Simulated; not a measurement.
# Sn4S4, r2SCAN: a self-consistent calculation at fixed positions

Program: an electronic-structure code (development build), plane waves with its own PAW datasets. The cell is a slab in vacuum. It was generated, and needn't be a real material.

## Input

Lengths are in Å, energies in eV and positions fractional. Keys for the starting density, mixing and convergence are left out.

```yaml
crystal:
  lattice:
    - [10.857398, 0.0, 0.0]
    - [-0.068199, 3.831524, 0.0]
    - [0.0, 0.0, 19.15503302]
  atoms:
    - { symbol: Sn, position: [0.110596, 0.913607, 0.45700012] }
    - { symbol: Sn, position: [0.633589, 0.495084, 0.53942087] }
    - { symbol: Sn, position: [0.87694, 0.000565, 0.44751718] }
    - { symbol: Sn, position: [0.387879, 0.457797, 0.5562524] }
    - { symbol: S, position: [0.358493, 0.996481, 0.45337815] }
    - { symbol: S, position: [0.864952, 0.454616, 0.54675494] }
    - { symbol: S, position: [0.657928, 0.024928, 0.4437476] }
    - { symbol: S, position: [0.147604, 0.398949, 0.54884149] }
kpoints:
  mp_grid: { grid: [2, 5, 1], shift: [0.5, 0.5, 0.0] }
magnetization:
  spin_polarized: false
scf:
  occupations: { method: cold, width: 0.0746 }
  lower_state_search: "off"
hamiltonian:
  pseudopotentials: { kind: paw }
  xc: r2scan
efield:
  axis: 3
  dipole_correction: true
basis:
  ecutwfc: 500
```

## Result

- Free energy: -27776.7303 eV per cell, -3472.0913 eV per atom (its zero depends on the PAW datasets)
- Energy extrapolated to zero smearing: -27776.7303 eV per cell
- Valence electrons: 80
- k-points at the start of the run: 5
- Spin: not polarised

Electrons near each atom are the smooth valence density's integral over a sphere (radii in Å: Sn 1.40, S 1.32). The spheres may overlap, only waves up to 11 Å⁻¹ are summed, and the values aren't ionic charges.

| Atom | Electrons |
|---|---|
| Sn 1 | 12.24 |
| Sn 2 | 12.24 |
| Sn 3 | 12.34 |
| Sn 4 | 12.16 |
| S 5 | 5.17 |
| S 6 | 5.28 |
| S 7 | 5.36 |
| S 8 | 5.29 |

Long-wave Fourier components of the smooth valence density, as its integral over the cell times exp(-iG·r), in electrons:

| h k l | d, Å | Re | Im |
|---|---|---|---|
| 0 0 1 | 19.155 | -74.9 | -0.25 |
| 1 0 0 | 10.856 | 1.18 | 2.01 |
| 0 0 2 | 9.578 | 60.9 | 0.45 |
| 1 0 1 | 9.444 | 0.59 | -8.91 |
| 1 0 -1 | 9.444 | -2.99 | 5.00 |
| 1 0 2 | 7.182 | -1.68 | 14.6 |
| 1 0 -2 | 7.182 | 4.14 | -11.0 |
| 0 0 3 | 6.385 | -41.5 | -0.53 |
| 1 0 3 | 5.504 | 1.78 | -18.4 |
| 1 0 -3 | 5.504 | -4.19 | 15.2 |
| 2 0 0 | 5.428 | -1.71 | 0.62 |
| 2 0 1 | 5.222 | 1.03 | -0.04 |
| 2 0 -1 | 5.222 | 2.20 | -0.19 |
| 0 0 4 | 4.789 | 20.9 | 0.51 |

This state isn't known to be the ground state.
